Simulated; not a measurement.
# Ni4ZrIn, HSE06: a self-consistent calculation at fixed positions

Program: an electronic-structure code (development build), plane waves with its own PAW datasets. The cell is a known structure type with other elements put in, at an estimated volume. It was generated, and needn't be a real material.

## Input

Lengths are in Å, energies in eV and positions fractional. Keys for the starting density, mixing and convergence are left out.

```yaml
crystal:
  lattice:
    - [0.0, 3.535679, 3.535679]
    - [3.535679, 0.0, 3.535679]
    - [3.535679, 3.535679, 0.0]
  atoms:
    - { symbol: Ni, position: [0.625, 0.625, 0.625] }
    - { symbol: Ni, position: [0.125, 0.625, 0.625] }
    - { symbol: Ni, position: [0.625, 0.625, 0.125] }
    - { symbol: Ni, position: [0.625, 0.125, 0.625] }
    - { symbol: Zr, position: [0.0, 0.0, 0.0] }
    - { symbol: In, position: [0.25, 0.25, 0.25] }
kpoints:
  mp_grid: { grid: [3, 3, 3], shift: [0, 0, 0] }
magnetization:
  spin_polarized: false
scf:
  occupations: { method: fermi_dirac, width: 0.0703 }
hamiltonian:
  pseudopotentials: { kind: paw }
  xc: hse06
basis:
  ecutwfc: 420
```

## Result

The hybrid ran on the mesh above. Its free energy and density were then corrected to a 5×5×5 mesh, by adding the change that a PBE run showed between the two meshes.

- Free energy: -33140.1077 eV per cell, -5523.3513 eV per atom (its zero depends on the PAW datasets)
- Valence electrons: 97
- k-points at the start of the run: 4
- Spin: not polarised

Electrons near each atom are the smooth valence density's integral over a sphere (radii in Å: Ni 1.38, Zr 1.40, In 1.40). The spheres may overlap, only waves up to 11 Å⁻¹ are summed, and the values aren't ionic charges.

| Atom | Electrons |
|---|---|
| Ni 1 | 17.80 |
| Ni 2 | 17.80 |
| Ni 3 | 17.80 |
| Ni 4 | 17.80 |
| Zr 5 | 9.72 |
| In 6 | 11.40 |

Long-wave Fourier components of the smooth valence density, as its integral over the cell times exp(-iG·r), in electrons:

| h k l | d, Å | Re | Im |
|---|---|---|---|
| 0 0 1 | 4.083 | -13.9 | 12.4 |
| 0 1 0 | 4.083 | -13.9 | 12.4 |
| 1 0 0 | 4.083 | -13.9 | 12.4 |
| 1 1 1 | 4.083 | -13.9 | -12.4 |
| 0 1 1 | 3.536 | -1.71 | 0.00 |
| 1 0 1 | 3.536 | -1.71 | 0.00 |
| 1 1 0 | 3.536 | -1.71 | 0.00 |
| 0 1 -1 | 2.500 | 10.8 | 0.00 |
| 1 0 -1 | 2.500 | 10.8 | 0.00 |
| 1 1 2 | 2.500 | 10.8 | 0.00 |
| 1 -1 0 | 2.500 | 10.8 | 0.00 |
| 1 2 1 | 2.500 | 10.8 | 0.00 |
| 2 1 1 | 2.500 | 10.8 | 0.00 |
| 0 1 2 | 2.132 | 19.2 | 20.8 |

This state isn't known to be the ground state.
